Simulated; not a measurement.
# F, PBE: a self-consistent calculation at fixed positions

Program: an electronic-structure code (development build), plane waves with its own PAW datasets. The system is an isolated atom, molecule or cluster in a periodic box.

## Input

Lengths are in Å, energies in eV and positions fractional. Keys for the starting density, mixing and convergence are left out.

```yaml
crystal:
  lattice:
    - [8.284322, 0.0, 0.0]
    - [0.0, 9.406311, 0.0]
    - [0.0, 0.0, 5.90215]
  atoms:
    - { symbol: F, position: [0.969748, 0.224955, 0.775843] }
kpoints:
  mp_grid: { grid: [1, 1, 1], shift: [0.0, 0.0, 0.0] }
magnetization:
  spin_polarized: false
scf:
  occupations: { method: fermi_dirac }
  lower_state_search: "off"
hamiltonian:
  pseudopotentials: { kind: paw }
  xc: pbe
basis:
  ecutwfc: 420
```

## Result

- Free energy: -804.0278 eV per cell, -804.0278 eV per atom (its zero depends on the PAW datasets)
- Energy extrapolated to zero smearing: -803.8926 eV per cell
- Valence electrons: 7
- k-points at the start of the run: 1
- Spin: not polarised

Electrons near each atom are the smooth valence density's integral over a sphere (radii in Å: F 0.96). The spheres may overlap, only waves up to 11 Å⁻¹ are summed, and the values aren't ionic charges.

| Atom | Electrons |
|---|---|
| F 1 | 6.24 |

Long-wave Fourier components of the smooth valence density, as its integral over the cell times exp(-iG·r), in electrons:

| h k l | d, Å | Re | Im |
|---|---|---|---|
| 0 1 0 | 9.406 | 1.06 | -6.70 |
| 1 0 0 | 8.284 | 6.60 | 1.27 |
| 1 1 0 | 6.217 | 2.22 | -6.13 |
| 1 -1 0 | 6.217 | -0.21 | 6.51 |
| 0 0 1 | 5.902 | 1.05 | 6.38 |
| 0 1 1 | 5.000 | 6.28 | -0.03 |
| 0 1 -1 | 5.000 | -5.96 | -1.97 |
| 1 0 1 | 4.807 | -0.17 | 6.22 |
| 1 0 -1 | 4.807 | 2.15 | -5.84 |
| 0 2 0 | 4.703 | -5.89 | -1.92 |
| 1 1 1 | 4.280 | 5.94 | 1.11 |
| 1 1 -1 | 4.280 | -5.27 | -2.95 |
| 1 -1 1 | 4.280 | -5.99 | 0.78 |
| 1 -1 -1 | 4.280 | 5.93 | 1.17 |

This state isn't known to be the ground state.
